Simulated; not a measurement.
# ThS, r2SCAN: a self-consistent calculation at fixed positions

Program: an electronic-structure code (development build), plane waves with its own PAW datasets. The cell is a known structure type with other elements put in, at an estimated volume. It was generated, and needn't be a real material.

## Input

Lengths are in Å, energies in eV and positions fractional. Keys for the starting density, mixing and convergence are left out.

```yaml
crystal:
  lattice:
    - [0.0, 2.937123, 2.937123]
    - [2.937123, 0.0, 2.937123]
    - [2.937123, 2.937123, 0.0]
  atoms:
    - { symbol: Th, position: [0.0, 0.0, 0.0] }
    - { symbol: S, position: [0.5, 0.5, 0.5] }
kpoints:
  mp_grid: { grid: [5, 5, 5], shift: [0.0, 0.0, 0.0] }
magnetization:
  spin_polarized: false
scf:
  occupations: { method: fermi_dirac, width: 0.0154 }
  lower_state_search: "off"
hamiltonian:
  pseudopotentials: { kind: paw }
  xc: r2scan
basis:
  ecutwfc: 500
```

## Result

- Free energy: -14154.2876 eV per cell, -7077.1438 eV per atom (its zero depends on the PAW datasets)
- Energy extrapolated to zero smearing: -14154.2843 eV per cell
- Valence electrons: 18
- k-points at the start of the run: 10
- Spin: not polarised

Electrons near each atom are the smooth valence density's integral over a sphere (radii in Å: Th 1.40, S 1.32). The spheres may overlap, only waves up to 11 Å⁻¹ are summed, and the values aren't ionic charges.

| Atom | Electrons |
|---|---|
| Th 1 | 8.53 |
| S 2 | 5.51 |

Long-wave Fourier components of the smooth valence density, as its integral over the cell times exp(-iG·r), in electrons:

| h k l | d, Å | Re | Im |
|---|---|---|---|
| 0 0 1 | 3.392 | 1.57 | 0.00 |
| 0 1 0 | 3.392 | 1.57 | 0.00 |
| 1 0 0 | 3.392 | 1.57 | 0.00 |
| 1 1 1 | 3.392 | 1.57 | 0.00 |
| 0 1 1 | 2.937 | 6.13 | 0.00 |
| 1 0 1 | 2.937 | 6.13 | 0.00 |
| 1 1 0 | 2.937 | 6.13 | 0.00 |
| 0 1 -1 | 2.077 | 2.22 | 0.00 |
| 1 0 -1 | 2.077 | 2.22 | 0.00 |
| 1 1 2 | 2.077 | 2.22 | 0.00 |
| 1 2 1 | 2.077 | 2.22 | 0.00 |
| 1 -1 0 | 2.077 | 2.22 | 0.00 |
| 2 1 1 | 2.077 | 2.22 | 0.00 |
| 0 1 2 | 1.771 | 0.12 | 0.00 |

This state isn't known to be the ground state.
